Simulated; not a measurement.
# Li2Ta2Ge2O10, r2SCAN: a self-consistent calculation at fixed positions

Program: an electronic-structure code (development build), plane waves with its own PAW datasets. The cell is disordered. It was generated, and needn't be a real material.

## Input

Lengths are in Å, energies in eV and positions fractional. Keys for the starting density, mixing and convergence are left out.

```yaml
crystal:
  lattice:
    - [5.995553, 0.15606, -0.316065]
    - [-0.529356, 7.045171, -0.281552]
    - [-0.469999, 0.898597, 5.131119]
  atoms:
    - { symbol: Li, position: [0.587885, 0.561853, 0.062662] }
    - { symbol: Li, position: [0.359529, 0.895219, 0.776571] }
    - { symbol: Ta, position: [0.937554, 0.031196, 0.417421] }
    - { symbol: Ta, position: [0.228295, 0.305036, 0.819061] }
    - { symbol: Ge, position: [0.434829, 0.045948, 0.287945] }
    - { symbol: Ge, position: [0.960592, 0.729412, 0.886131] }
    - { symbol: O, position: [0.159092, 0.651596, 0.576391] }
    - { symbol: O, position: [0.071257, 0.537097, 0.267351] }
    - { symbol: O, position: [0.913358, 0.04554, 0.911212] }
    - { symbol: O, position: [0.830365, 0.463067, 0.702521] }
    - { symbol: O, position: [0.692837, 0.879322, 0.050794] }
    - { symbol: O, position: [0.682045, 0.215339, 0.750986] }
    - { symbol: O, position: [0.19175, 0.792776, 0.248154] }
    - { symbol: O, position: [0.236697, 0.308417, 0.319703] }
    - { symbol: O, position: [0.847378, 0.317769, 0.041142] }
    - { symbol: O, position: [0.650519, 0.306415, 0.389972] }
kpoints:
  mp_grid: { grid: [3, 3, 4], shift: [0.0, 0.0, 0.0] }
magnetization:
  spin_polarized: false
scf:
  occupations: { method: fermi_dirac }
  lower_state_search: "off"
hamiltonian:
  pseudopotentials: { kind: paw }
  xc: r2scan
basis:
  ecutwfc: 500
```

## Result

- Free energy: -34554.9682 eV per cell, -2159.6855 eV per atom (its zero depends on the PAW datasets)
- Energy extrapolated to zero smearing: -34554.7939 eV per cell
- Valence electrons: 120
- k-points at the start of the run: 19
- Spin: not polarised

Electrons near each atom are the smooth valence density's integral over a sphere (radii in Å: Li 1.40, Ta 1.40, Ge 1.40, O 0.95). The spheres may overlap, only waves up to 11 Å⁻¹ are summed, and the values aren't ionic charges.

| Atom | Electrons |
|---|---|
| Li 1 | 2.46 |
| Li 2 | 2.65 |
| Ta 3 | 10.47 |
| Ta 4 | 10.46 |
| Ge 5 | 12.65 |
| Ge 6 | 12.64 |
| O 7 | 5.40 |
| O 8 | 5.31 |
| O 9 | 5.43 |
| O 10 | 5.33 |
| O 11 | 5.47 |
| O 12 | 5.28 |
| O 13 | 5.44 |
| O 14 | 5.41 |
| O 15 | 5.34 |
| O 16 | 5.37 |

Long-wave Fourier components of the smooth valence density, as its integral over the cell times exp(-iG·r), in electrons:

| h k l | d, Å | Re | Im |
|---|---|---|---|
| 0 1 0 | 6.999 | 9.02 | -9.89 |
| 1 0 0 | 5.947 | 21.6 | 0.37 |
| 0 0 1 | 5.135 | 5.84 | -4.76 |
| 1 -1 0 | 4.597 | -12.8 | -9.63 |
| 1 1 0 | 4.470 | -5.61 | 17.4 |
| 0 1 1 | 4.433 | -2.57 | -4.56 |
| 1 0 -1 | 4.168 | 14.7 | -2.51 |
| 0 1 -1 | 3.899 | 0.67 | 19.6 |
| 1 -1 -1 | 3.802 | 6.60 | -5.77 |
| 1 0 1 | 3.655 | -3.58 | 21.7 |
| 0 2 0 | 3.500 | -5.59 | 2.09 |
| 1 1 -1 | 3.394 | -5.90 | -3.58 |
| 1 1 1 | 3.349 | -11.7 | 3.43 |
| 1 -1 1 | 3.141 | 8.18 | 9.15 |

This state isn't known to be the ground state.
